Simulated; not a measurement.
# LuRb2Cl5, r2SCAN: a self-consistent calculation at fixed positions

Program: an electronic-structure code (development build), plane waves with its own PAW datasets. The cell is a crystal's, with a point defect. It was generated, and needn't be a real material.

## Input

Lengths are in Å, energies in eV and positions fractional. Keys for the starting density, mixing and convergence are left out.

```yaml
crystal:
  lattice:
    - [3.722592, 6.451959, 0.086319]
    - [-3.715974, 6.448139, -0.013216]
    - [0.080305, 0.034052, 6.103739]
  atoms:
    - { symbol: Lu, position: [0.009276, 0.006352, 0.025148] }
    - { symbol: Rb, position: [0.31879, 0.34436, 0.765952] }
    - { symbol: Rb, position: [0.620324, 0.719842, 0.265394] }
    - { symbol: Cl, position: [0.168116, 0.626301, 0.236501] }
    - { symbol: Cl, position: [0.131947, 0.216262, 0.234423] }
    - { symbol: Cl, position: [0.689549, 0.137367, 0.335057] }
    - { symbol: Cl, position: [0.306235, 0.903615, 0.734747] }
    - { symbol: Cl, position: [0.800398, 0.852343, 0.766743] }
kpoints:
  mp_grid: { grid: [3, 3, 3], shift: [0.0, 0.0, 0.5] }
magnetization:
  spin_polarized: false
scf:
  occupations: { method: gaussian, width: 0.2319 }
  lower_state_search: "off"
hamiltonian:
  pseudopotentials: { kind: paw }
  xc: r2scan
basis:
  ecutwfc: 500
```

## Result

- Free energy: -26734.9264 eV per cell, -3341.8658 eV per atom (its zero depends on the PAW datasets)
- Energy extrapolated to zero smearing: -26734.9264 eV per cell
- Valence electrons: 78
- k-points at the start of the run: 14
- Spin: not polarised

Electrons near each atom are the smooth valence density's integral over a sphere (radii in Å: Lu 1.40, Rb 1.40, Cl 1.28). The spheres may overlap, only waves up to 11 Å⁻¹ are summed, and the values aren't ionic charges.

| Atom | Electrons |
|---|---|
| Lu 1 | 22.64 |
| Rb 2 | 7.44 |
| Rb 3 | 7.43 |
| Cl 4 | 6.19 |
| Cl 5 | 6.25 |
| Cl 6 | 6.20 |
| Cl 7 | 6.23 |
| Cl 8 | 6.19 |

Long-wave Fourier components of the smooth valence density, as its integral over the cell times exp(-iG·r), in electrons:

| h k l | d, Å | Re | Im |
|---|---|---|---|
| 1 1 0 | 6.450 | 13.5 | 3.57 |
| 1 0 0 | 6.445 | 18.7 | -7.07 |
| 0 1 0 | 6.440 | 26.8 | 2.50 |
| 0 0 1 | 6.102 | 19.8 | -8.84 |
| 1 0 1 | 4.496 | 27.3 | -10.5 |
| 0 1 -1 | 4.468 | 19.2 | -1.47 |
| 1 1 1 | 4.458 | 12.9 | -7.78 |
| 1 1 -1 | 4.408 | 22.7 | 3.09 |
| 0 1 1 | 4.392 | 16.3 | 1.87 |
| 1 0 -1 | 4.369 | 16.7 | 1.46 |
| 2 1 0 | 3.724 | 15.4 | -1.11 |
| 1 2 0 | 3.721 | 24.0 | -6.99 |
| 1 -1 0 | 3.718 | 24.3 | 7.26 |
| 2 2 0 | 3.225 | 1.74 | 0.06 |

This state isn't known to be the ground state.
